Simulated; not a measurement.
# Ru3B2Ce, a composed functional: a self-consistent calculation at fixed positions

Program: an electronic-structure code (development build), plane waves with its own PAW datasets. The cell is strained, with displaced atoms. It was generated, and needn't be a real material.

## Input

Lengths are in Å, energies in eV and positions fractional. Keys for the starting density, mixing and convergence are left out.

```yaml
crystal:
  lattice:
    - [5.60564722, -0.08597273, 0.00720406]
    - [-2.87727814, 4.85541312, 0.06072326]
    - [0.00389856, 0.04019558, 3.08088369]
  atoms:
    - { symbol: Ru, position: [0.50048753, 0.00242284, 0.49989035] }
    - { symbol: Ru, position: [0.49775684, 0.49985037, 0.49951517] }
    - { symbol: Ru, position: [0.99872094, 0.50278517, 0.50195181] }
    - { symbol: B, position: [0.33516764, 0.66705953, 0.9991947] }
    - { symbol: B, position: [0.6684331, 0.33544027, 0.99911534] }
    - { symbol: Ce, position: [0.99707759, 0.9962816, 0.99718575] }
kpoints:
  mp_grid: { grid: [4, 4, 6], shift: [0.0, 0.5, 0.5] }
magnetization:
  spin_polarized: false
scf:
  occupations: { method: methfessel_paxton, width: 0.174 }
  lower_state_search: standard
hamiltonian:
  pseudopotentials: { kind: paw }
  xc: { exchange: r2scan, correlation: pbesol }
basis:
  ecutwfc: 500
```

## Result

- Free energy: -24612.0839 eV per cell, -4102.0140 eV per atom (its zero depends on the PAW datasets)
- Energy extrapolated to zero smearing: -24612.0849 eV per cell
- Valence electrons: 66
- k-points at the start of the run: 48
- Spin: not polarised

Electrons near each atom are the smooth valence density's integral over a sphere (radii in Å: Ru 1.40, B 1.15, Ce 1.40). The spheres may overlap, only waves up to 11 Å⁻¹ are summed, and the values aren't ionic charges.

| Atom | Electrons |
|---|---|
| Ru 1 | 15.43 |
| Ru 2 | 15.41 |
| Ru 3 | 15.45 |
| B 4 | 3.05 |
| B 5 | 3.07 |
| Ce 6 | 9.39 |

Long-wave Fourier components of the smooth valence density, as its integral over the cell times exp(-iG·r), in electrons:

| h k l | d, Å | Re | Im |
|---|---|---|---|
| 1 -1 0 | 4.908 | -7.26 | -0.36 |
| 0 1 0 | 4.809 | -7.30 | 0.23 |
| 1 0 0 | 4.778 | -7.28 | 0.14 |
| 0 0 1 | 3.080 | -22.1 | 0.19 |
| 1 -2 0 | 2.821 | -2.82 | -0.09 |
| 2 -1 0 | 2.802 | -2.82 | -0.47 |
| 1 1 0 | 2.747 | -2.90 | 0.49 |
| 0 1 1 | 2.626 | 10.8 | 0.05 |
| 1 -1 -1 | 2.622 | 10.8 | 0.26 |
| 1 0 1 | 2.608 | 10.7 | 0.29 |
| 1 -1 1 | 2.596 | 10.6 | 0.12 |
| 1 0 -1 | 2.570 | 10.5 | -0.09 |
| 0 1 -1 | 2.563 | 10.4 | 0.10 |
| 2 -2 0 | 2.454 | 25.2 | 0.77 |

This state isn't known to be the ground state.
